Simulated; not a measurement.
# Th6Ga4, r2SCAN: a self-consistent calculation at fixed positions

Program: an electronic-structure code (development build), plane waves with its own PAW datasets. The cell is strained, with displaced atoms. It was generated, and needn't be a real material.

## Input

Lengths are in Å, energies in eV and positions fractional. Keys for the starting density, mixing and convergence are left out.

```yaml
crystal:
  lattice:
    - [7.900363, -0.083248, -0.064868]
    - [-0.083248, 8.120439, 0.052505]
    - [-0.03425, 0.027723, 4.295964]
  atoms:
    - { symbol: Th, position: [0.992615, 0.999006, 0.024197] }
    - { symbol: Th, position: [0.509897, 0.499017, 0.008352] }
    - { symbol: Ga, position: [0.380122, 0.879391, 0.005067] }
    - { symbol: Ga, position: [0.127386, 0.374905, 0.004428] }
    - { symbol: Ga, position: [0.620378, 0.121001, 0.004184] }
    - { symbol: Ga, position: [0.88539, 0.617934, 0.985872] }
    - { symbol: Th, position: [0.17719, 0.674111, 0.493777] }
    - { symbol: Th, position: [0.320197, 0.164201, 0.46912] }
    - { symbol: Th, position: [0.83434, 0.317195, 0.509693] }
    - { symbol: Th, position: [0.682721, 0.839904, 0.528674] }
kpoints:
  mp_grid: { grid: [3, 3, 4], shift: [0.5, 0.5, 0.5] }
magnetization:
  spin_polarized: false
scf:
  occupations: { method: fermi_dirac }
  lower_state_search: "off"
hamiltonian:
  pseudopotentials: { kind: paw }
  xc: r2scan
basis:
  ecutwfc: 500
```

## Result

- Free energy: -94632.9203 eV per cell, -9463.2920 eV per atom (its zero depends on the PAW datasets)
- Energy extrapolated to zero smearing: -94632.7236 eV per cell
- Valence electrons: 124
- k-points at the start of the run: 18
- Spin: not polarised

Electrons near each atom are the smooth valence density's integral over a sphere (radii in Å: Th 1.40, Ga 1.40). The spheres may overlap, only waves up to 11 Å⁻¹ are summed, and the values aren't ionic charges.

| Atom | Electrons |
|---|---|
| Th 1 | 8.59 |
| Th 2 | 8.53 |
| Ga 3 | 12.19 |
| Ga 4 | 12.18 |
| Ga 5 | 12.22 |
| Ga 6 | 12.17 |
| Th 7 | 8.50 |
| Th 8 | 8.50 |
| Th 9 | 8.52 |
| Th 10 | 8.51 |

Long-wave Fourier components of the smooth valence density, as its integral over the cell times exp(-iG·r), in electrons:

| h k l | d, Å | Re | Im |
|---|---|---|---|
| 0 1 0 | 8.119 | 1.93 | -0.81 |
| 1 0 0 | 7.898 | 1.02 | 0.14 |
| 1 -1 0 | 5.721 | -14.9 | 0.97 |
| 1 1 0 | 5.604 | -14.5 | 0.67 |
| 0 0 1 | 4.295 | 30.0 | -1.26 |
| 0 2 0 | 4.059 | 1.07 | -0.07 |
| 2 0 0 | 3.949 | -0.21 | 0.35 |
| 0 1 1 | 3.817 | -2.99 | -1.73 |
| 1 0 -1 | 3.799 | 2.39 | -0.33 |
| 0 1 -1 | 3.777 | 1.20 | 1.34 |
| 1 0 1 | 3.748 | -4.03 | 0.65 |
| 1 -2 0 | 3.641 | -13.1 | 1.52 |
| 1 2 0 | 3.580 | 10.9 | 0.63 |
| 2 -1 0 | 3.580 | 12.3 | 0.31 |

This state isn't known to be the ground state.
